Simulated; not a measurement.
# Fe4As, r2SCAN: a self-consistent calculation at fixed positions

Program: an electronic-structure code (development build), plane waves with its own PAW datasets. The cell is a crystal's, with a point defect. It was generated, and needn't be a real material.

## Input

Lengths are in Å, energies in eV and positions fractional. Keys for the starting density, mixing and convergence are left out.

```yaml
crystal:
  lattice:
    - [3.54864, 0.042637, -0.08604]
    - [0.042637, 3.604123, 0.100122]
    - [-0.141692, 0.164882, 6.12318]
  atoms:
    - { symbol: Fe, position: [0.933581, 0.003645, 0.012628] }
    - { symbol: Fe, position: [0.436188, 0.527056, 0.990463] }
    - { symbol: Fe, position: [0.993348, 0.407757, 0.329711] }
    - { symbol: Fe, position: [0.510957, 0.045938, 0.67483] }
    - { symbol: As, position: [0.449544, 0.930092, 0.29364] }
kpoints:
  mp_grid: { grid: [5, 5, 3], shift: [0.0, 0.5, 0.0] }
magnetization:
  spin_polarized: false
scf:
  occupations: { method: cold, width: 0.0412 }
  lower_state_search: "off"
hamiltonian:
  pseudopotentials: { kind: paw }
  xc: r2scan
basis:
  ecutwfc: 500
```

## Result

- Free energy: -22800.4760 eV per cell, -4560.0952 eV per atom (its zero depends on the PAW datasets)
- Energy extrapolated to zero smearing: -22800.4764 eV per cell
- Valence electrons: 79
- k-points at the start of the run: 38
- Spin: not polarised

Electrons near each atom are the smooth valence density's integral over a sphere (radii in Å: Fe 1.40, As 1.40). The spheres may overlap, only waves up to 11 Å⁻¹ are summed, and the values aren't ionic charges.

| Atom | Electrons |
|---|---|
| Fe 1 | 15.81 |
| Fe 2 | 15.67 |
| Fe 3 | 15.63 |
| Fe 4 | 15.30 |
| As 5 | 14.48 |

Long-wave Fourier components of the smooth valence density, as its integral over the cell times exp(-iG·r), in electrons:

| h k l | d, Å | Re | Im |
|---|---|---|---|
| 0 0 1 | 6.111 | 11.9 | -12.9 |
| 0 1 0 | 3.599 | 11.8 | -3.87 |
| 1 0 0 | 3.545 | -10.5 | -1.90 |
| 0 1 1 | 3.179 | -1.43 | 13.2 |
| 1 0 -1 | 3.133 | 5.03 | 13.2 |
| 0 0 2 | 3.055 | 1.10 | 5.17 |
| 0 1 -1 | 3.029 | -4.08 | -2.80 |
| 1 0 1 | 3.004 | -0.49 | -12.0 |
| 1 1 0 | 2.559 | -5.04 | -2.28 |
| 1 -1 0 | 2.494 | -9.64 | 13.9 |
| 0 1 2 | 2.396 | -7.20 | -10.2 |
| 1 0 -2 | 2.372 | 4.34 | -7.58 |
| 1 -1 -1 | 2.370 | 20.1 | 1.04 |
| 1 1 1 | 2.364 | 14.5 | 13.1 |

This state isn't known to be the ground state.
